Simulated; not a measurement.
# SnMn3N, a composed functional: a self-consistent calculation at fixed positions

Program: an electronic-structure code (development build), plane waves with its own PAW datasets. The cell is a known structure type with other elements put in, at an estimated volume. It was generated, and needn't be a real material.

## Input

Lengths are in Å, energies in eV and positions fractional. Keys for the starting density, mixing and convergence are left out.

```yaml
crystal:
  lattice:
    - [4.05955912, 0.0, 0.0]
    - [0.0, 4.05955912, 0.0]
    - [0.0, 0.0, 4.05955912]
  atoms:
    - { symbol: Sn, position: [0.0, 0.0, 0.0] }
    - { symbol: Mn, position: [0.0, 0.5, 0.5], spin: 4.5 }
    - { symbol: Mn, position: [0.5, 0.0, 0.5], spin: 4.5 }
    - { symbol: Mn, position: [0.5, 0.5, 0.0], spin: 4.5 }
    - { symbol: "N", position: [0.5, 0.5, 0.5] }
kpoints:
  mp_grid: { grid: [5, 5, 5], shift: [0, 0, 0] }
magnetization:
  spin_polarized: true
scf:
  occupations: { method: gaussian, width: 0.0794 }
hamiltonian:
  pseudopotentials: { kind: paw }
  xc: { exchange: pbe, correlation: pbe, exx: { coeff: 0.279 } }
basis:
  ecutwfc: 420
```

## Result

- Free energy: -18107.4737 eV per cell, -3621.4947 eV per atom (its zero depends on the PAW datasets)
- Energy extrapolated to zero smearing: -18107.4737 eV per cell
- Valence electrons: 64
- k-points at the start of the run: 10
- Spin: collinear
- Total spin moment of the cell: about 3.8 μB

Electrons near each atom are the smooth valence density's integral over a sphere (radii in Å: Sn 1.40, Mn 1.40, N 1.02). The spheres may overlap, only waves up to 11 Å⁻¹ are summed, and the values aren't ionic charges. The spin moments are the program's own, from other spheres that don't overlap.

| Atom | Electrons | Spin moment, μB |
|---|---|---|
| Sn 1 | 12.54 | -0.07 |
| Mn 2 | 14.58 | 3.55 |
| Mn 3 | 14.58 | 3.55 |
| Mn 4 | 14.61 | -3.56 |
| N 5 | 5.10 | -0.04 |

Long-wave Fourier components of the smooth valence density, as its integral over the cell times exp(-iG·r), in electrons:

| h k l | d, Å | Re | Im |
|---|---|---|---|
| 0 0 1 | 4.060 | -5.85 | 0.00 |
| 0 1 0 | 4.060 | -5.92 | 0.00 |
| 1 0 0 | 4.060 | -5.92 | 0.00 |
| 0 1 1 | 2.870 | 1.08 | 0.00 |
| 0 1 -1 | 2.870 | 1.08 | 0.00 |
| 1 0 1 | 2.870 | 1.08 | 0.00 |
| 1 0 -1 | 2.870 | 1.08 | 0.00 |
| 1 1 0 | 2.870 | 1.07 | 0.00 |
| 1 -1 0 | 2.870 | 1.07 | 0.00 |
| 1 1 1 | 2.344 | 29.8 | 0.00 |
| 1 1 -1 | 2.344 | 29.8 | 0.00 |
| 1 -1 1 | 2.344 | 29.8 | 0.00 |
| 1 -1 -1 | 2.344 | 29.8 | 0.00 |
| 0 0 2 | 2.030 | 30.4 | 0.00 |

This state isn't known to be the ground state.
